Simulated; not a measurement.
# Hg6B2O7, PBE: a self-consistent calculation at fixed positions

Program: an electronic-structure code (development build), plane waves with its own PAW datasets. The cell is a slab in vacuum. It was generated, and needn't be a real material.

## Input

Lengths are in Å, energies in eV and positions fractional. Keys for the starting density, mixing and convergence are left out.

```yaml
crystal:
  lattice:
    - [6.903381, 0.0, 0.0]
    - [2.549406, -6.327667, 0.0]
    - [0.0, 0.0, 14.103338]
  atoms:
    - { symbol: Hg, position: [0.170876, 0.16842, 0.116117] }
    - { symbol: Hg, position: [0.94708, 0.970003, 0.156588] }
    - { symbol: Hg, position: [0.003915, 0.527654, 0.293514] }
    - { symbol: Hg, position: [0.805589, 0.31719, 0.361891] }
    - { symbol: Hg, position: [0.276362, 0.84258, 0.361644] }
    - { symbol: Hg, position: [0.494999, 0.020513, 0.300447] }
    - { symbol: B, position: [0.69423, 0.69504, 0.094975] }
    - { symbol: B, position: [0.424242, 0.453754, 0.177993] }
    - { symbol: O, position: [0.349369, 0.346613, 0.09142] }
    - { symbol: O, position: [0.76147, 0.803932, 0.174797] }
    - { symbol: O, position: [0.246051, 0.607361, 0.237786] }
    - { symbol: O, position: [0.544436, 0.873681, 0.033672] }
    - { symbol: O, position: [0.867674, 0.532334, 0.031351] }
    - { symbol: O, position: [0.567811, 0.282104, 0.242072] }
    - { symbol: O, position: [0.560159, 0.564156, 0.131897] }
kpoints:
  mp_grid: { grid: [3, 3, 1], shift: [0.0, 0.5, 0.0] }
magnetization:
  spin_polarized: false
scf:
  occupations: { method: fermi_dirac }
  lower_state_search: "off"
hamiltonian:
  pseudopotentials: { kind: paw }
  xc: pbe
basis:
  ecutwfc: 420
```

## Result

- Free energy: -87153.1193 eV per cell, -5810.2080 eV per atom (its zero depends on the PAW datasets)
- Energy extrapolated to zero smearing: -87152.9303 eV per cell
- Valence electrons: 168
- k-points at the start of the run: 5
- Spin: not polarised

Electrons near each atom are the smooth valence density's integral over a sphere (radii in Å: Hg 1.40, B 1.15, O 0.95). The spheres may overlap, only waves up to 11 Å⁻¹ are summed, and the values aren't ionic charges.

| Atom | Electrons |
|---|---|
| Hg 1 | 18.65 |
| Hg 2 | 18.71 |
| Hg 3 | 18.61 |
| Hg 4 | 18.53 |
| Hg 5 | 18.58 |
| Hg 6 | 18.61 |
| B 7 | 4.08 |
| B 8 | 4.08 |
| O 9 | 5.56 |
| O 10 | 5.71 |
| O 11 | 5.68 |
| O 12 | 5.44 |
| O 13 | 5.41 |
| O 14 | 5.65 |
| O 15 | 5.67 |

Long-wave Fourier components of the smooth valence density, as its integral over the cell times exp(-iG·r), in electrons:

| h k l | d, Å | Re | Im |
|---|---|---|---|
| 0 0 1 | 14.103 | 16.8 | -127 |
| 0 0 2 | 7.052 | -44.0 | -4.52 |
| 1 0 0 | 6.403 | 10.5 | -4.95 |
| 0 1 0 | 6.328 | 11.8 | -5.14 |
| 1 0 1 | 5.830 | -0.47 | -9.63 |
| 1 0 -1 | 5.830 | 9.38 | 8.18 |
| 0 1 1 | 5.773 | 0.35 | -11.8 |
| 0 1 -1 | 5.773 | 8.70 | 7.44 |
| 1 1 0 | 5.687 | -9.08 | -18.2 |
| 1 1 1 | 5.274 | -20.6 | 9.12 |
| 1 1 -1 | 5.274 | -9.43 | 0.42 |
| 1 0 2 | 4.740 | -6.44 | -7.95 |
| 1 0 -2 | 4.740 | -0.10 | 11.0 |
| 0 1 2 | 4.710 | -7.03 | -10.4 |

This state isn't known to be the ground state.
